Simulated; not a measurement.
# NaBeH2Cd, BLYP: a self-consistent calculation at fixed positions

Program: an electronic-structure code (development build), plane waves with its own PAW datasets. The cell is a crystal's, with a point defect. It was generated, and needn't be a real material.

## Input

Lengths are in Å, energies in eV and positions fractional. Keys for the starting density, mixing and convergence are left out.

```yaml
crystal:
  lattice:
    - [3.575735, -0.01598, 0.067791]
    - [-0.01598, 3.611025, 0.010888]
    - [0.067791, 0.010888, 3.627326]
  atoms:
    - { symbol: Na, position: [0.499399, 0.498931, 0.487009] }
    - { symbol: Be, position: [0.976481, 0.004269, 0.992942] }
    - { symbol: H, position: [0.009993, 0.010804, 0.504901] }
    - { symbol: Cd, position: [0.510908, 0.998679, 0.984273] }
    - { symbol: H, position: [0.994106, 0.488496, 0.997585] }
kpoints:
  mp_grid: { grid: [5, 5, 5], shift: [0.0, 0.0, 0.0] }
magnetization:
  spin_polarized: false
scf:
  occupations: { method: fermi_dirac }
  lower_state_search: "off"
hamiltonian:
  pseudopotentials: { kind: paw }
  xc: blyp
basis:
  ecutwfc: 420
```

## Result

- Free energy: -9876.3416 eV per cell, -1975.2683 eV per atom (its zero depends on the PAW datasets)
- Energy extrapolated to zero smearing: -9876.3264 eV per cell
- Valence electrons: 33
- k-points at the start of the run: 63
- Spin: not polarised

Electrons near each atom are the smooth valence density's integral over a sphere (radii in Å: Na 1.40, Be 1.31, H 0.66, Cd 1.40). The spheres may overlap, only waves up to 11 Å⁻¹ are summed, and the values aren't ionic charges.

| Atom | Electrons |
|---|---|
| Na 1 | 8.68 |
| Be 2 | 4.77 |
| H 3 | 0.63 |
| Cd 4 | 19.57 |
| H 5 | 0.63 |

Long-wave Fourier components of the smooth valence density, as its integral over the cell times exp(-iG·r), in electrons:

| h k l | d, Å | Re | Im |
|---|---|---|---|
| 0 0 1 | 3.625 | 8.84 | 0.97 |
| 0 1 0 | 3.611 | 8.87 | -0.06 |
| 1 0 0 | 3.574 | -19.5 | 1.13 |
| 1 0 1 | 2.594 | -5.38 | 0.38 |
| 0 1 1 | 2.566 | 17.1 | 1.83 |
| 1 -1 0 | 2.552 | -5.25 | 1.03 |
| 0 1 -1 | 2.550 | 17.1 | -1.58 |
| 1 1 0 | 2.529 | -5.22 | 0.69 |
| 1 0 -1 | 2.498 | -5.03 | 1.55 |
| 1 -1 1 | 2.109 | -16.1 | -0.54 |
| 1 1 1 | 2.105 | -16.0 | -0.81 |
| 1 -1 -1 | 2.065 | -15.6 | 2.17 |
| 1 1 -1 | 2.044 | -15.5 | 1.89 |
| 0 0 2 | 1.813 | 13.5 | 2.35 |

This state isn't known to be the ground state.
